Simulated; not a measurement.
# Bi8, PBEsol: a self-consistent calculation at fixed positions

Program: an electronic-structure code (development build), plane waves with its own PAW datasets. The cell is disordered. It was generated, and needn't be a real material.

## Input

Lengths are in Å, energies in eV and positions fractional. Keys for the starting density, mixing and convergence are left out.

```yaml
crystal:
  lattice:
    - [6.552706, 0.709216, -0.145262]
    - [0.723995, 6.677863, 0.189805]
    - [-0.748805, -1.104071, 6.2986]
  atoms:
    - { symbol: Bi, position: [0.258696, 0.17382, 0.025811] }
    - { symbol: Bi, position: [0.727319, 0.942719, 0.189033] }
    - { symbol: Bi, position: [0.282376, 0.574747, 0.799709] }
    - { symbol: Bi, position: [0.782598, 0.368728, 0.827594] }
    - { symbol: Bi, position: [0.762481, 0.878291, 0.685094] }
    - { symbol: Bi, position: [0.981043, 0.508386, 0.347144] }
    - { symbol: Bi, position: [0.128163, 0.058191, 0.517412] }
    - { symbol: Bi, position: [0.44134, 0.63677, 0.342531] }
kpoints:
  mp_grid: { grid: [3, 3, 3], shift: [0.0, 0.5, 0.0] }
magnetization:
  spin_polarized: false
scf:
  occupations: { method: fermi_dirac }
  lower_state_search: "off"
hamiltonian:
  pseudopotentials: { kind: paw }
  xc: pbesol
basis:
  ecutwfc: 420
```

## Result

- Free energy: -97934.5953 eV per cell, -12241.8244 eV per atom (its zero depends on the PAW datasets)
- Energy extrapolated to zero smearing: -97934.5051 eV per cell
- Valence electrons: 120
- k-points at the start of the run: 14
- Spin: not polarised

Electrons near each atom are the smooth valence density's integral over a sphere (radii in Å: Bi 1.40). The spheres may overlap, only waves up to 11 Å⁻¹ are summed, and the values aren't ionic charges.

| Atom | Electrons |
|---|---|
| Bi 1 | 12.75 |
| Bi 2 | 12.77 |
| Bi 3 | 12.73 |
| Bi 4 | 12.73 |
| Bi 5 | 12.77 |
| Bi 6 | 12.77 |
| Bi 7 | 12.75 |
| Bi 8 | 12.74 |

Long-wave Fourier components of the smooth valence density, as its integral over the cell times exp(-iG·r), in electrons:

| h k l | d, Å | Re | Im |
|---|---|---|---|
| 0 1 0 | 6.512 | -2.19 | 4.17 |
| 1 0 0 | 6.389 | 8.06 | 0.32 |
| 0 0 1 | 6.309 | -4.74 | 1.50 |
| 1 1 0 | 5.079 | -6.35 | -2.90 |
| 0 1 -1 | 4.848 | -6.29 | -11.9 |
| 1 0 -1 | 4.804 | -7.17 | -2.82 |
| 1 1 -1 | 4.410 | -3.53 | -6.00 |
| 0 1 1 | 4.269 | 4.35 | -16.7 |
| 1 0 1 | 4.229 | -11.2 | 2.46 |
| 1 -1 0 | 4.174 | 9.98 | 20.1 |
| 1 1 1 | 3.619 | -9.41 | 18.1 |
| 1 -1 -1 | 3.484 | -7.33 | -2.81 |
| 1 -1 1 | 3.478 | 0.72 | -3.41 |
| 0 2 0 | 3.256 | 19.8 | -6.21 |

This state isn't known to be the ground state.
